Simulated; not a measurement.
# Be8, a composed functional: a self-consistent calculation at fixed positions

Program: an electronic-structure code (development build), plane waves with its own PAW datasets. The cell is a slab in vacuum. It was generated, and needn't be a real material.

## Input

Lengths are in Å, energies in eV and positions fractional. Keys for the starting density, mixing and convergence are left out.

```yaml
crystal:
  lattice:
    - [2.242192, 0.0, 0.0]
    - [1.137425, 1.90295, 0.0]
    - [0.0, 0.0, 29.56057216]
  atoms:
    - { symbol: Be, position: [0.881504, 0.952546, 0.34243628] }
    - { symbol: Be, position: [0.051338, 0.856304, 0.58355186] }
    - { symbol: Be, position: [0.012023, 0.968884, 0.46687998] }
    - { symbol: Be, position: [0.077641, 0.958729, 0.71245482] }
    - { symbol: Be, position: [0.365245, 0.294894, 0.28754518] }
    - { symbol: Be, position: [0.316154, 0.27781, 0.52269225] }
    - { symbol: Be, position: [0.858046, 0.511854, 0.405506] }
    - { symbol: Be, position: [0.770723, 0.530701, 0.64222999] }
kpoints:
  mp_grid: { grid: [9, 9, 1], shift: [0.0, 0.5, 0.0] }
magnetization:
  spin_polarized: false
scf:
  occupations: { method: fermi_dirac }
  lower_state_search: "off"
hamiltonian:
  pseudopotentials: { kind: paw }
  xc:
    exchange: { pbe: { weight: 1.0, kappa: 1.229, mu: 0.1755 } }
    correlation: lda
efield:
  axis: 3
  dipole_correction: true
basis:
  ecutwfc: 420
```

## Result

- Free energy: -758.4909 eV per cell, -94.8114 eV per atom (its zero depends on the PAW datasets)
- Energy extrapolated to zero smearing: -758.4692 eV per cell
- Valence electrons: 16
- k-points at the start of the run: 41
- Spin: not polarised

Electrons near each atom are the smooth valence density's integral over a sphere (radii in Å: Be 1.31). The spheres may overlap, only waves up to 11 Å⁻¹ are summed, and the values aren't ionic charges.

| Atom | Electrons |
|---|---|
| Be 1 | 2.57 |
| Be 2 | 2.52 |
| Be 3 | 2.58 |
| Be 4 | 2.02 |
| Be 5 | 2.31 |
| Be 6 | 2.59 |
| Be 7 | 2.42 |
| Be 8 | 2.37 |

Long-wave Fourier components of the smooth valence density, as its integral over the cell times exp(-iG·r), in electrons:

| h k l | d, Å | Re | Im |
|---|---|---|---|
| 0 0 1 | 29.561 | -10.5 | -0.35 |
| 0 0 2 | 14.780 | 0.66 | 0.23 |
| 0 0 3 | 9.854 | 3.00 | 0.23 |
| 0 0 4 | 7.390 | -0.20 | -0.47 |
| 0 0 5 | 5.912 | -1.87 | 0.18 |
| 0 0 6 | 4.927 | 0.43 | 0.36 |
| 0 0 7 | 4.223 | 1.02 | -0.56 |
| 0 0 8 | 3.695 | -0.20 | 0.22 |
| 0 0 9 | 3.284 | -0.96 | 0.28 |
| 0 0 10 | 2.956 | 0.59 | -0.41 |
| 0 0 11 | 2.687 | 0.32 | 0.07 |
| 0 0 12 | 2.463 | -0.30 | 0.29 |
| 0 0 13 | 2.274 | -0.28 | -0.31 |
| 0 0 14 | 2.111 | 0.39 | 0.05 |

This state isn't known to be the ground state.
